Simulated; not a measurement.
# BaMg2Li2Si2, LDA: a self-consistent calculation at fixed positions

Program: an electronic-structure code (development build), plane waves with its own PAW datasets. The cell is strained, with displaced atoms. It was generated, and needn't be a real material.

## Input

Lengths are in Å, energies in eV and positions fractional. Keys for the starting density, mixing and convergence are left out.

```yaml
crystal:
  lattice:
    - [2.119851, 4.06057, 0.198511]
    - [-2.297831, 4.163327, 0.100921]
    - [-2.053385, 1.749955, 8.248148]
  atoms:
    - { symbol: Ba, position: [0.92728, 0.024644, 0.022162] }
    - { symbol: Mg, position: [0.863263, 0.250149, 0.590149] }
    - { symbol: Mg, position: [0.112599, 0.713799, 0.374364] }
    - { symbol: Li, position: [0.427125, 0.146657, 0.308983] }
    - { symbol: Li, position: [0.526744, 0.879277, 0.723906] }
    - { symbol: Si, position: [0.766856, 0.460049, 0.300412] }
    - { symbol: Si, position: [0.234185, 0.527516, 0.714748] }
kpoints:
  mp_grid: { grid: [5, 5, 3], shift: [0.0, 0.0, 0.0] }
magnetization:
  spin_polarized: false
scf:
  occupations: { method: fermi_dirac }
  lower_state_search: "off"
hamiltonian:
  pseudopotentials: { kind: paw }
  xc: lda
basis:
  ecutwfc: 420
```

## Result

- Free energy: -11204.5659 eV per cell, -1600.6523 eV per atom (its zero depends on the PAW datasets)
- Energy extrapolated to zero smearing: -11204.5370 eV per cell
- Valence electrons: 44
- k-points at the start of the run: 38
- Spin: not polarised

Electrons near each atom are the smooth valence density's integral over a sphere (radii in Å: Ba 1.40, Mg 1.40, Li 1.40, Si 1.40). The spheres may overlap, only waves up to 11 Å⁻¹ are summed, and the values aren't ionic charges.

| Atom | Electrons |
|---|---|
| Ba 1 | 7.39 |
| Mg 2 | 9.14 |
| Mg 3 | 9.13 |
| Li 4 | 2.88 |
| Li 5 | 2.79 |
| Si 6 | 3.37 |
| Si 7 | 3.18 |

Long-wave Fourier components of the smooth valence density, as its integral over the cell times exp(-iG·r), in electrons:

| h k l | d, Å | Re | Im |
|---|---|---|---|
| 0 0 1 | 8.223 | -9.46 | -2.53 |
| 0 0 2 | 4.112 | 0.99 | 0.41 |
| 1 1 0 | 3.994 | 11.4 | 3.16 |
| 1 1 1 | 3.984 | 4.10 | 0.84 |
| 0 1 1 | 3.911 | 12.3 | 1.77 |
| 1 0 0 | 3.809 | 12.0 | 2.46 |
| 0 1 0 | 3.779 | 2.05 | -1.36 |
| 1 0 -1 | 3.564 | 0.88 | 3.01 |
| 1 0 1 | 3.358 | -7.96 | -1.69 |
| 0 1 2 | 3.327 | -8.17 | -6.54 |
| 1 1 -1 | 3.298 | -9.08 | 0.66 |
| 1 1 2 | 3.281 | -1.55 | -3.97 |
| 0 1 -1 | 3.097 | -0.91 | 0.00 |
| 1 0 -2 | 2.909 | -1.90 | 4.15 |

This state isn't known to be the ground state.
